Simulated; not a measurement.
# Sm2Be2Te2, r2SCANh: a self-consistent calculation at fixed positions

Program: an electronic-structure code (development build), plane waves with its own PAW datasets. The cell is a known structure type with other elements put in, at an estimated volume. It was generated, and needn't be a real material.

## Input

Lengths are in Å, energies in eV and positions fractional. Keys for the starting density, mixing and convergence are left out.

```yaml
crystal:
  lattice:
    - [4.45723, 0.0, 0.0]
    - [0.0, 4.45723, 0.0]
    - [0.0, 0.0, 7.235366]
  atoms:
    - { symbol: Sm, position: [0.75, 0.25, 0.5] }
    - { symbol: Sm, position: [0.25, 0.75, 0.5] }
    - { symbol: Be, position: [0.25, 0.25, 0.166] }
    - { symbol: Be, position: [0.75, 0.75, 0.834] }
    - { symbol: Te, position: [0.25, 0.25, 0.723] }
    - { symbol: Te, position: [0.75, 0.75, 0.277] }
kpoints:
  mp_grid: { grid: [2, 2, 2], shift: [0, 0, 0] }
magnetization:
  spin_polarized: false
scf:
  occupations: { method: fermi_dirac }
hamiltonian:
  pseudopotentials: { kind: paw }
  xc: r2scanh
basis:
  ecutwfc: 500
```

## Result

The hybrid ran on the mesh above. Its free energy and density were then corrected to a 4×4×3 mesh, by adding the change that an r2SCAN run showed between the two meshes.

- Free energy: -30676.0147 eV per cell, -5112.6691 eV per atom (its zero depends on the PAW datasets)
- Valence electrons: 68
- Spin: not polarised

Electrons near each atom are the smooth valence density's integral over a sphere (radii in Å: Sm 1.40, Be 1.31, Te 1.40). The spheres may overlap, only waves up to 11 Å⁻¹ are summed, and the values aren't ionic charges.

| Atom | Electrons |
|---|---|
| Sm 1 | 14.22 |
| Sm 2 | 14.22 |
| Be 3 | 1.16 |
| Be 4 | 1.16 |
| Te 5 | 14.46 |
| Te 6 | 14.46 |

Long-wave Fourier components of the smooth valence density, as its integral over the cell times exp(-iG·r), in electrons:

| h k l | d, Å | Re | Im |
|---|---|---|---|
| 0 0 1 | 7.235 | -31.6 | 0.00 |
| 0 1 1 | 3.795 | 20.7 | 0.00 |
| 0 1 -1 | 3.795 | -20.7 | 0.00 |
| 1 0 1 | 3.795 | 20.7 | 0.00 |
| 1 0 -1 | 3.795 | -20.7 | 0.00 |
| 0 0 2 | 3.618 | -0.81 | 0.00 |
| 1 1 0 | 3.152 | -2.45 | 0.00 |
| 1 -1 0 | 3.152 | 2.46 | 0.00 |
| 1 1 1 | 2.889 | -13.9 | 0.00 |
| 1 1 -1 | 2.889 | -13.9 | 0.00 |
| 1 -1 1 | 2.889 | 13.9 | 0.00 |
| 1 -1 -1 | 2.889 | 13.9 | 0.00 |
| 0 1 2 | 2.809 | -6.34 | 0.00 |
| 0 1 -2 | 2.809 | 6.34 | 0.00 |

This state isn't known to be the ground state.
